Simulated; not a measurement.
# K2Zn2Sb2Fe, PBE: a self-consistent calculation at fixed positions

Program: an electronic-structure code (development build), plane waves with its own PAW datasets. The cell is a crystal's, with a point defect. It was generated, and needn't be a real material.

## Input

Lengths are in Å, energies in eV and positions fractional. Keys for the starting density, mixing and convergence are left out.

```yaml
crystal:
  lattice:
    - [4.64174, 0.022937, -0.03663]
    - [-2.301006, 4.010907, 0.041101]
    - [-0.084718, 0.06085, 11.025358]
  atoms:
    - { symbol: K, position: [0.969998, 0.955138, 0.994915] }
    - { symbol: K, position: [0.98071, 0.993194, 0.497734] }
    - { symbol: Zn, position: [0.350434, 0.639817, 0.752942] }
    - { symbol: Zn, position: [0.644324, 0.306722, 0.232187] }
    - { symbol: Sb, position: [0.316829, 0.634707, 0.239149] }
    - { symbol: Sb, position: [0.721693, 0.371066, 0.751079] }
    - { symbol: Fe, position: [0.850378, 0.968659, 0.262315] }
kpoints:
  mp_grid: { grid: [5, 5, 2], shift: [0.5, 0.5, 0.5] }
magnetization:
  spin_polarized: false
scf:
  occupations: { method: fermi_dirac }
  lower_state_search: "off"
hamiltonian:
  pseudopotentials: { kind: paw }
  xc: pbe
basis:
  ecutwfc: 420
```

## Result

- Free energy: -27161.5314 eV per cell, -3880.2188 eV per atom (its zero depends on the PAW datasets)
- Energy extrapolated to zero smearing: -27161.4396 eV per cell
- Valence electrons: 88
- k-points at the start of the run: 25
- Spin: not polarised

Electrons near each atom are the smooth valence density's integral over a sphere (radii in Å: K 1.40, Zn 1.40, Sb 1.40, Fe 1.40). The spheres may overlap, only waves up to 11 Å⁻¹ are summed, and the values aren't ionic charges.

| Atom | Electrons |
|---|---|
| K 1 | 7.86 |
| K 2 | 7.88 |
| Zn 3 | 11.17 |
| Zn 4 | 11.45 |
| Sb 5 | 13.40 |
| Sb 6 | 13.18 |
| Fe 7 | 15.98 |

Long-wave Fourier components of the smooth valence density, as its integral over the cell times exp(-iG·r), in electrons:

| h k l | d, Å | Re | Im |
|---|---|---|---|
| 0 0 1 | 11.024 | 1.38 | -15.3 |
| 0 0 2 | 5.512 | -45.8 | -0.61 |
| 1 0 0 | 4.038 | 2.09 | 13.5 |
| 0 1 0 | 4.022 | 0.93 | 3.15 |
| 1 -1 0 | 4.003 | 3.71 | 11.0 |
| 1 0 -1 | 3.801 | -7.06 | 4.50 |
| 0 1 1 | 3.792 | -0.18 | -14.7 |
| 1 -1 -1 | 3.786 | -11.5 | 6.81 |
| 1 0 1 | 3.782 | 3.77 | -5.11 |
| 0 1 -1 | 3.765 | -4.14 | 16.4 |
| 1 -1 1 | 3.740 | 8.09 | -10.4 |
| 0 0 3 | 3.675 | -2.98 | 12.0 |
| 1 0 -2 | 3.270 | 20.9 | -11.5 |
| 1 -1 -2 | 3.269 | 20.2 | -13.5 |

This state isn't known to be the ground state.
